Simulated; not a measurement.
# Te4K4Ta2, a composed functional: a self-consistent calculation at fixed positions

Program: an electronic-structure code (development build), plane waves with its own PAW datasets. The cell is a known structure type with other elements put in, then strained and with its atoms displaced. It was generated, and needn't be a real material.

## Input

Lengths are in Å, energies in eV and positions fractional. Keys for the starting density, mixing and convergence are left out.

```yaml
crystal:
  lattice:
    - [-0.053675, 0.03007, 6.743939]
    - [7.371618, 0.04782, -0.0584]
    - [3.757746, 6.995009, -3.370314]
  atoms:
    - { symbol: Te, position: [0.935543, 0.305431, 0.787437] }
    - { symbol: Te, position: [0.143833, 0.643887, 0.213554] }
    - { symbol: Te, position: [0.631879, 0.052963, 0.24553] }
    - { symbol: Te, position: [0.408989, 0.886971, 0.826101] }
    - { symbol: K, position: [0.097981, 0.186958, 0.300578] }
    - { symbol: K, position: [0.878, 0.837253, 0.731022] }
    - { symbol: K, position: [0.405072, 0.500994, 0.75319] }
    - { symbol: K, position: [0.631585, 0.511674, 0.270141] }
    - { symbol: Ta, position: [0.284071, 0.989556, 0.023318] }
    - { symbol: Ta, position: [0.809967, 0.014124, 0.02326] }
kpoints:
  mp_grid: { grid: [3, 3, 3], shift: [0.0, 0.0, 0.0] }
magnetization:
  spin_polarized: false
scf:
  occupations: { method: fermi_dirac }
  lower_state_search: "off"
hamiltonian:
  pseudopotentials: { kind: paw }
  xc: { exchange: { pbe: 0.8, slater: 0.2 }, correlation: pbe }
basis:
  ecutwfc: 420
```

## Result

- Free energy: -53584.9496 eV per cell, -5358.4950 eV per atom (its zero depends on the PAW datasets)
- Energy extrapolated to zero smearing: -53584.8375 eV per cell
- Valence electrons: 126
- k-points at the start of the run: 14
- Spin: not polarised

Electrons near each atom are the smooth valence density's integral over a sphere (radii in Å: Te 1.40, K 1.40, Ta 1.40). The spheres may overlap, only waves up to 11 Å⁻¹ are summed, and the values aren't ionic charges.

| Atom | Electrons |
|---|---|
| Te 1 | 14.27 |
| Te 2 | 14.22 |
| Te 3 | 14.32 |
| Te 4 | 14.30 |
| K 5 | 7.90 |
| K 6 | 7.87 |
| K 7 | 7.84 |
| K 8 | 7.87 |
| Ta 9 | 11.34 |
| Ta 10 | 11.12 |

Long-wave Fourier components of the smooth valence density, as its integral over the cell times exp(-iG·r), in electrons:

| h k l | d, Å | Re | Im |
|---|---|---|---|
| 0 0 1 | 6.986 | 31.9 | -4.58 |
| 0 1 1 | 6.554 | 21.8 | 2.50 |
| 0 1 0 | 6.484 | 24.3 | 2.25 |
| 1 0 0 | 6.094 | 2.32 | -1.11 |
| 1 0 -1 | 6.051 | -2.27 | -6.05 |
| 1 -1 -1 | 5.015 | -6.31 | -2.84 |
| 1 1 0 | 4.936 | 4.99 | -3.32 |
| 1 -1 -2 | 4.078 | 21.3 | -10.4 |
| 1 -1 0 | 4.070 | -20.5 | 16.7 |
| 1 1 1 | 4.061 | 24.7 | -3.51 |
| 1 1 -1 | 4.002 | -20.7 | -4.48 |
| 0 1 2 | 3.960 | 24.2 | 1.66 |
| 0 1 -1 | 3.914 | 19.3 | 5.33 |
| 1 0 1 | 3.848 | 0.14 | -3.10 |

This state isn't known to be the ground state.
